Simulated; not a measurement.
# Zn2Ga2Br8, PBEsol with spin-orbit coupling: a self-consistent calculation at fixed positions

Program: an electronic-structure code (development build), plane waves with its own PAW datasets. The cell is a known structure type with other elements put in, then strained and with its atoms displaced. It was generated, and needn't be a real material.

## Input

Lengths are in Å, energies in eV and positions fractional. Keys for the starting density, mixing and convergence are left out.

```yaml
crystal:
  lattice:
    - [5.879814, 0.091082, 0.132695]
    - [0.091082, 5.575123, -0.060817]
    - [0.250113, -0.114632, 11.044046]
  atoms:
    - { symbol: Zn, position: [0.990418, 0.009736, 0.495691] }
    - { symbol: Zn, position: [0.004546, 0.021723, 0.003036] }
    - { symbol: Ga, position: [0.994468, 0.479789, 0.246923] }
    - { symbol: Ga, position: [0.507636, 0.996141, 0.753282] }
    - { symbol: Br, position: [0.196678, 0.26658, 0.367852] }
    - { symbol: Br, position: [0.267603, 0.771195, 0.628051] }
    - { symbol: Br, position: [0.768289, 0.735444, 0.3842] }
    - { symbol: Br, position: [0.742242, 0.242264, 0.626236] }
    - { symbol: Br, position: [0.241291, 0.721089, 0.115183] }
    - { symbol: Br, position: [0.240069, 0.241872, 0.862492] }
    - { symbol: Br, position: [0.748786, 0.245858, 0.118535] }
    - { symbol: Br, position: [0.720763, 0.789846, 0.890543] }
kpoints:
  mp_grid: { grid: [3, 3, 2], shift: [0.0, 0.5, 0.5] }
magnetization:
  noncollinear: true
  spin_orbit: true
scf:
  occupations: { method: gaussian, width: 0.0304 }
hamiltonian:
  pseudopotentials: { kind: paw_fr }
  xc: pbesol
basis:
  ecutwfc: 420
```

## Result

- Free energy: -35948.8406 eV per cell, -2995.7367 eV per atom (its zero depends on the PAW datasets)
- Energy extrapolated to zero smearing: -35948.8390 eV per cell
- Valence electrons: 106
- k-points at the start of the run: 9
- Spin: spinor wavefunctions, with every site's spin moment under 0.01 μB

Electrons near each atom are the smooth valence density's integral over a sphere (radii in Å: Zn 1.40, Ga 1.40, Br 1.40). The spheres may overlap, only waves up to 11 Å⁻¹ are summed, and the values aren't ionic charges.

| Atom | Electrons |
|---|---|
| Zn 1 | 11.38 |
| Zn 2 | 11.37 |
| Ga 3 | 12.36 |
| Ga 4 | 12.29 |
| Br 5 | 6.26 |
| Br 6 | 6.10 |
| Br 7 | 6.13 |
| Br 8 | 6.14 |
| Br 9 | 6.09 |
| Br 10 | 6.15 |
| Br 11 | 6.17 |
| Br 12 | 6.14 |

Long-wave Fourier components of the smooth valence density, as its integral over the cell times exp(-iG·r), in electrons:

| h k l | d, Å | Re | Im |
|---|---|---|---|
| 0 0 1 | 11.034 | 1.09 | 0.04 |
| 1 0 0 | 5.873 | 22.4 | 1.49 |
| 0 1 0 | 5.572 | 21.7 | -3.36 |
| 0 0 2 | 5.517 | -0.49 | -0.06 |
| 1 0 1 | 5.285 | -0.86 | -26.6 |
| 1 0 -1 | 5.089 | -1.84 | 24.3 |
| 0 1 -1 | 5.019 | 2.00 | -24.9 |
| 0 1 1 | 4.930 | -0.92 | 23.6 |
| 1 0 2 | 4.116 | 18.6 | 2.95 |
| 1 1 0 | 4.109 | -1.61 | -3.58 |
| 1 -1 0 | 3.978 | -2.45 | 7.14 |
| 0 1 -2 | 3.965 | 18.7 | 0.25 |
| 1 0 -2 | 3.932 | 18.6 | 0.50 |
| 0 1 2 | 3.877 | 18.5 | 2.69 |

This state isn't known to be the ground state.
